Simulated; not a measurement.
# GaP, r2SCAN0: a self-consistent calculation at fixed positions

Program: an electronic-structure code (development build), plane waves with its own PAW datasets. The cell is a known structure type with other elements put in, then strained and with its atoms displaced. It was generated, and needn't be a real material.

## Input

Lengths are in Å, energies in eV and positions fractional. Keys for the starting density, mixing and convergence are left out.

```yaml
crystal:
  lattice:
    - [-0.000138, 2.668165, 2.661451]
    - [2.63247, 0.008386, 2.652927]
    - [2.631167, 2.658338, 0.009689]
  atoms:
    - { symbol: Ga, position: [0.0614, 0.969062, 0.994646] }
    - { symbol: P, position: [0.202022, 0.286142, 0.260207] }
kpoints:
  mp_grid: { grid: [4, 4, 4], shift: [0, 0, 0] }
magnetization:
  spin_polarized: false
scf:
  occupations: { method: fermi_dirac }
hamiltonian:
  pseudopotentials: { kind: paw }
  xc: r2scan0
basis:
  ecutwfc: 500
```

## Result

The hybrid ran on the mesh above. Its free energy and density were then corrected to a 6×6×6 mesh, by adding the change that an r2SCAN run showed between the two meshes.

- Free energy: -4548.5347 eV per cell, -2274.2673 eV per atom (its zero depends on the PAW datasets)
- Valence electrons: 18
- k-points at the start of the run: 36
- Spin: not polarised

Electrons near each atom are the smooth valence density's integral over a sphere (radii in Å: Ga 1.40, P 1.39). The spheres may overlap, only waves up to 11 Å⁻¹ are summed, and the values aren't ionic charges.

| Atom | Electrons |
|---|---|
| Ga 1 | 12.63 |
| P 2 | 4.97 |

Long-wave Fourier components of the smooth valence density, as its integral over the cell times exp(-iG·r), in electrons:

| h k l | d, Å | Re | Im |
|---|---|---|---|
| 1 0 0 | 3.064 | 9.06 | -5.26 |
| 1 1 1 | 3.064 | 9.06 | 0.52 |
| 0 1 0 | 3.051 | 8.56 | -0.15 |
| 0 0 1 | 3.049 | 9.04 | -1.62 |
| 1 0 1 | 2.659 | 6.65 | -3.24 |
| 1 1 0 | 2.652 | 6.98 | -1.71 |
| 0 1 1 | 2.632 | 6.96 | 2.28 |
| 2 1 1 | 1.884 | 5.85 | -3.44 |
| 0 1 -1 | 1.871 | 6.57 | 1.04 |
| 1 -1 0 | 1.871 | 5.64 | -3.61 |
| 1 1 2 | 1.870 | 6.64 | -0.82 |
| 1 2 1 | 1.869 | 6.62 | 0.23 |
| 1 0 -1 | 1.868 | 6.18 | -2.68 |
| 2 0 1 | 1.605 | 4.27 | -4.10 |

This state isn't known to be the ground state.
